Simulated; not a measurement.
# BaGeAg2S4, PBE: a self-consistent calculation at fixed positions

Program: an electronic-structure code (development build), plane waves with its own PAW datasets. The cell is a known structure type with other elements put in, then strained and with its atoms displaced. It was generated, and needn't be a real material.

## Input

Lengths are in Å, energies in eV and positions fractional. Keys for the starting density, mixing and convergence are left out.

```yaml
crystal:
  lattice:
    - [-3.596929, 4.221435, 3.487763]
    - [3.525708, -4.068185, 3.232215]
    - [3.452062, 3.940987, -3.306273]
  atoms:
    - { symbol: Ba, position: [0.017963, 0.985094, 0.975521] }
    - { symbol: Ge, position: [0.546751, 0.031743, 0.505037] }
    - { symbol: Ag, position: [0.198183, 0.492485, 0.689342] }
    - { symbol: Ag, position: [0.812675, 0.560446, 0.312397] }
    - { symbol: S, position: [0.532618, 0.399102, 0.553841] }
    - { symbol: S, position: [0.823007, 0.972852, 0.412413] }
    - { symbol: S, position: [0.444624, 0.952272, 0.83884] }
    - { symbol: S, position: [0.082061, 0.566638, 0.131884] }
kpoints:
  mp_grid: { grid: [4, 4, 4], shift: [0.5, 0.5, 0.0] }
magnetization:
  spin_polarized: false
scf:
  occupations: { method: fermi_dirac }
  lower_state_search: "off"
hamiltonian:
  pseudopotentials: { kind: paw }
  xc: pbe
basis:
  ecutwfc: 420
```

## Result

- Free energy: -29038.5771 eV per cell, -3629.8221 eV per atom (its zero depends on the PAW datasets)
- Energy extrapolated to zero smearing: -29038.5748 eV per cell
- Valence electrons: 86
- k-points at the start of the run: 32
- Spin: not polarised

Electrons near each atom are the smooth valence density's integral over a sphere (radii in Å: Ba 1.40, Ge 1.40, Ag 1.40, S 1.32). The spheres may overlap, only waves up to 11 Å⁻¹ are summed, and the values aren't ionic charges.

| Atom | Electrons |
|---|---|
| Ba 1 | 7.34 |
| Ge 2 | 13.01 |
| Ag 3 | 18.13 |
| Ag 4 | 18.20 |
| S 5 | 5.32 |
| S 6 | 5.50 |
| S 7 | 5.38 |
| S 8 | 5.34 |

Long-wave Fourier components of the smooth valence density, as the integral over the cell of the density times exp(-iG·r), in electrons:

| h k l | d, Å | Re | Im |
|---|---|---|---|
| 1 -1 0 | 5.394 | -13.7 | -0.38 |
| 1 0 0 | 5.300 | 3.92 | 3.51 |
| 0 0 1 | 5.209 | -20.4 | 1.09 |
| 0 1 -1 | 5.073 | -2.07 | 1.32 |
| 1 0 -1 | 4.886 | -13.3 | -1.37 |
| 0 1 0 | 4.789 | -12.3 | 4.70 |
| 1 -1 1 | 4.076 | -15.4 | -5.44 |
| 1 -1 -1 | 3.487 | 30.8 | 2.36 |
| 1 1 -1 | 3.357 | 28.6 | -13.2 |
| 2 -1 0 | 3.222 | 33.2 | 5.39 |
| 1 0 1 | 3.115 | 34.6 | -13.4 |
| 1 -2 1 | 3.093 | 35.7 | -1.38 |
| 0 1 -2 | 3.046 | 34.0 | -15.4 |
| 2 -1 -1 | 2.966 | -1.53 | -4.30 |

This state isn't known to be the ground state.
